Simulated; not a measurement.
# N2H4, r2SCAN: a self-consistent calculation at fixed positions

Program: an electronic-structure code (development build), plane waves with its own PAW datasets. The system is an isolated atom, molecule or cluster in a periodic box.

## Input

Lengths are in Å, energies in eV and positions fractional. Keys for the starting density, mixing and convergence are left out.

```yaml
crystal:
  lattice:
    - [12.831327, 0.0, 0.0]
    - [0.0, 12.20867, 0.0]
    - [0.0, 0.0, 13.252123]
  atoms:
    - { symbol: "N", position: [0.488224552, 0.466499296, 0.553226454] }
    - { symbol: "N", position: [0.490625888, 0.462526238, 0.447304714] }
    - { symbol: H, position: [0.568669227, 0.453329174, 0.58236531] }
    - { symbol: H, position: [0.468341986, 0.546670826, 0.573662734] }
    - { symbol: H, position: [0.556270728, 0.505263523, 0.429041275] }
    - { symbol: H, position: [0.431330773, 0.500309676, 0.41763469] }
kpoints:
  mp_grid: { grid: [1, 1, 1], shift: [0.0, 0.0, 0.0] }
magnetization:
  spin_polarized: false
scf:
  occupations: { method: fermi_dirac, width: 0.0876 }
  lower_state_search: "off"
hamiltonian:
  pseudopotentials: { kind: paw }
  xc: r2scan
basis:
  ecutwfc: 500
```

## Result

- Free energy: -832.8009 eV per cell, -138.8001 eV per atom (its zero depends on the PAW datasets)
- Energy extrapolated to zero smearing: -832.8009 eV per cell
- Valence electrons: 14
- k-points at the start of the run: 1
- Spin: not polarised

Electrons near each atom are the smooth valence density's integral over a sphere (radii in Å: N 1.02, H 0.66). The spheres may overlap, only waves up to 11 Å⁻¹ are summed, and the values aren't ionic charges.

| Atom | Electrons |
|---|---|
| N 1 | 5.42 |
| N 2 | 5.60 |
| H 3 | 0.81 |
| H 4 | 0.93 |
| H 5 | 0.98 |
| H 6 | 1.06 |

Long-wave Fourier components of the smooth valence density, as its integral over the cell times exp(-iG·r), in electrons:

| h k l | d, Å | Re | Im |
|---|---|---|---|
| 0 0 1 | 13.252 | -12.7 | 0.04 |
| 1 0 0 | 12.831 | -13.4 | -0.59 |
| 0 1 0 | 12.209 | -13.2 | -2.36 |
| 1 0 1 | 9.218 | 12.1 | 0.51 |
| 1 0 -1 | 9.218 | 12.3 | 0.59 |
| 0 1 1 | 8.979 | 12.0 | 2.12 |
| 0 1 -1 | 8.979 | 12.1 | 2.17 |
| 1 1 0 | 8.845 | 12.7 | 2.84 |
| 1 -1 0 | 8.845 | 12.8 | -1.71 |
| 1 1 1 | 7.357 | -11.4 | -2.52 |
| 1 1 -1 | 7.357 | -11.6 | -2.66 |
| 1 -1 1 | 7.357 | -11.6 | 1.54 |
| 1 -1 -1 | 7.357 | -11.6 | 1.57 |
| 0 0 2 | 6.626 | 9.24 | -0.05 |

This state isn't known to be the ground state.
